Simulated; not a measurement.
# Sb4Pd12, a composed functional: a self-consistent calculation at fixed positions

Program: an electronic-structure code (development build), plane waves with its own PAW datasets. The cell is a crystal's, with a point defect. It was generated, and needn't be a real material.

## Input

Lengths are in Å, energies in eV and positions fractional. Keys for the starting density, mixing and convergence are left out.

```yaml
crystal:
  lattice:
    - [6.299171, 0.029981, -0.066071]
    - [0.037382, 7.803893, -0.076022]
    - [-0.057163, -0.052751, 5.418979]
  atoms:
    - { symbol: Sb, position: [0.040855, 0.251398, 0.868968] }
    - { symbol: Pd, position: [0.469348, 0.746244, 0.382277] }
    - { symbol: Pd, position: [0.52689, 0.242959, 0.639534] }
    - { symbol: Pd, position: [0.973474, 0.745568, 0.121234] }
    - { symbol: Pd, position: [0.871088, 0.253585, 0.461098] }
    - { symbol: Sb, position: [0.624917, 0.74725, 0.943144] }
    - { symbol: Sb, position: [0.374217, 0.247726, 0.040874] }
    - { symbol: Sb, position: [0.119863, 0.754621, 0.548606] }
    - { symbol: Pd, position: [0.175318, 0.061579, 0.333029] }
    - { symbol: Pd, position: [0.325787, 0.940194, 0.838463] }
    - { symbol: Pd, position: [0.672956, 0.436538, 0.165791] }
    - { symbol: Pd, position: [0.826572, 0.557931, 0.664298] }
    - { symbol: Pd, position: [0.83153, 0.942222, 0.659212] }
    - { symbol: Pd, position: [0.674683, 0.07983, 0.182308] }
    - { symbol: Pd, position: [0.317598, 0.555345, 0.84419] }
    - { symbol: Pd, position: [0.186098, 0.432758, 0.333935] }
kpoints:
  mp_grid: { grid: [3, 3, 4], shift: [0.5, 0.5, 0.5] }
magnetization:
  spin_polarized: false
scf:
  occupations: { method: fermi_dirac }
  lower_state_search: "off"
hamiltonian:
  pseudopotentials: { kind: paw }
  xc: { exchange: r2scan, correlation: pbe }
basis:
  ecutwfc: 500
```

## Result

- Free energy: -109816.7782 eV per cell, -6863.5486 eV per atom (its zero depends on the PAW datasets)
- Energy extrapolated to zero smearing: -109816.6744 eV per cell
- Valence electrons: 276
- k-points at the start of the run: 18
- Spin: not polarised

Electrons near each atom are the smooth valence density's integral over a sphere (radii in Å: Sb 1.40, Pd 1.40). The spheres may overlap, only waves up to 11 Å⁻¹ are summed, and the values aren't ionic charges.

| Atom | Electrons |
|---|---|
| Sb 1 | 13.44 |
| Pd 2 | 17.39 |
| Pd 3 | 17.47 |
| Pd 4 | 17.46 |
| Pd 5 | 17.99 |
| Sb 6 | 13.64 |
| Sb 7 | 14.05 |
| Sb 8 | 13.73 |
| Pd 9 | 17.43 |
| Pd 10 | 17.55 |
| Pd 11 | 17.45 |
| Pd 12 | 17.49 |
| Pd 13 | 17.47 |
| Pd 14 | 17.52 |
| Pd 15 | 17.50 |
| Pd 16 | 17.45 |

Long-wave Fourier components of the smooth valence density, as its integral over the cell times exp(-iG·r), in electrons:

| h k l | d, Å | Re | Im |
|---|---|---|---|
| 0 1 0 | 7.803 | -0.95 | -3.99 |
| 1 0 0 | 6.298 | -1.00 | 0.56 |
| 0 0 1 | 5.417 | -6.08 | -1.16 |
| 1 1 0 | 4.923 | 3.62 | 2.52 |
| 1 -1 0 | 4.879 | -2.79 | -3.92 |
| 0 1 -1 | 4.491 | 10.2 | 3.86 |
| 0 1 1 | 4.410 | -16.0 | 5.19 |
| 1 0 -1 | 4.150 | -21.4 | -3.71 |
| 1 0 1 | 4.065 | -20.6 | -6.91 |
| 0 2 0 | 3.901 | -20.2 | -2.40 |
| 1 1 -1 | 3.696 | -16.6 | 8.82 |
| 1 -1 -1 | 3.633 | 15.0 | -7.73 |
| 1 -1 1 | 3.618 | 20.1 | -6.33 |
| 1 1 1 | 3.593 | -20.0 | 1.59 |

This state isn't known to be the ground state.
